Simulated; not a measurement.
# Al2B2O6N, r2SCAN: a self-consistent calculation at fixed positions

Program: an electronic-structure code (development build), plane waves with its own PAW datasets. The cell is a crystal's, with a point defect. It was generated, and needn't be a real material.

## Input

Lengths are in Å, energies in eV and positions fractional. Keys for the starting density, mixing and convergence are left out.

```yaml
crystal:
  lattice:
    - [4.356487, 0.025117, 0.055771]
    - [-2.156491, 4.007331, -0.015074]
    - [-2.113749, 1.342589, 4.595966]
  atoms:
    - { symbol: Al, position: [0.008125, 0.022933, 0.993628] }
    - { symbol: Al, position: [0.502244, 0.506814, 0.486231] }
    - { symbol: B, position: [0.267682, 0.788838, 0.744922] }
    - { symbol: B, position: [0.747501, 0.239499, 0.255223] }
    - { symbol: O, position: [0.966349, 0.787207, 0.741912] }
    - { symbol: O, position: [0.258808, 0.44717, 0.746244] }
    - { symbol: O, position: [0.549018, 0.049628, 0.733006] }
    - { symbol: O, position: [0.069194, 0.249275, 0.245181] }
    - { symbol: O, position: [0.772498, 0.585411, 0.216904] }
    - { symbol: O, position: [0.423529, 0.940903, 0.221177] }
    - { symbol: "N", position: [0.740005, 0.990929, 0.583012] }
kpoints:
  mp_grid: { grid: [5, 5, 4], shift: [0.5, 0.5, 0.5] }
magnetization:
  spin_polarized: false
scf:
  occupations: { method: cold, width: 0.2633 }
  lower_state_search: "off"
hamiltonian:
  pseudopotentials: { kind: paw }
  xc: r2scan
basis:
  ecutwfc: 500
```

## Result

- Free energy: -5189.5056 eV per cell, -471.7732 eV per atom (its zero depends on the PAW datasets)
- Energy extrapolated to zero smearing: -5189.4878 eV per cell
- Valence electrons: 53
- k-points at the start of the run: 50
- Spin: not polarised

Electrons near each atom are the smooth valence density's integral over a sphere (radii in Å: Al 1.40, B 1.15, O 0.95, N 1.02). The spheres may overlap, only waves up to 11 Å⁻¹ are summed, and the values aren't ionic charges.

| Atom | Electrons |
|---|---|
| Al 1 | 4.09 |
| Al 2 | 3.15 |
| B 3 | 5.77 |
| B 4 | 5.15 |
| O 5 | 6.21 |
| O 6 | 5.92 |
| O 7 | 6.22 |
| O 8 | 6.03 |
| O 9 | 5.96 |
| O 10 | 6.03 |
| N 11 | 5.56 |

Long-wave Fourier components of the smooth valence density, as its integral over the cell times exp(-iG·r), in electrons:

| h k l | d, Å | Re | Im |
|---|---|---|---|
| 0 0 1 | 4.618 | -2.43 | 1.88 |
| 0 1 0 | 3.854 | 5.84 | 1.13 |
| 1 0 0 | 3.731 | 0.25 | 1.74 |
| 1 -1 -1 | 3.658 | 2.47 | -4.19 |
| 0 1 1 | 3.486 | -7.48 | 3.06 |
| 1 -1 0 | 3.367 | -3.27 | 3.26 |
| 1 0 -1 | 3.328 | -2.62 | -1.66 |
| 0 1 -1 | 2.616 | 1.24 | -1.74 |
| 1 0 1 | 2.607 | 3.12 | -3.30 |
| 1 -1 -2 | 2.540 | 2.35 | 0.41 |
| 0 0 2 | 2.309 | -21.4 | -6.48 |
| 1 1 0 | 2.294 | -9.04 | 2.35 |
| 0 1 2 | 2.288 | 1.31 | -3.16 |
| 1 -2 -1 | 2.271 | -8.98 | -2.14 |

This state isn't known to be the ground state.
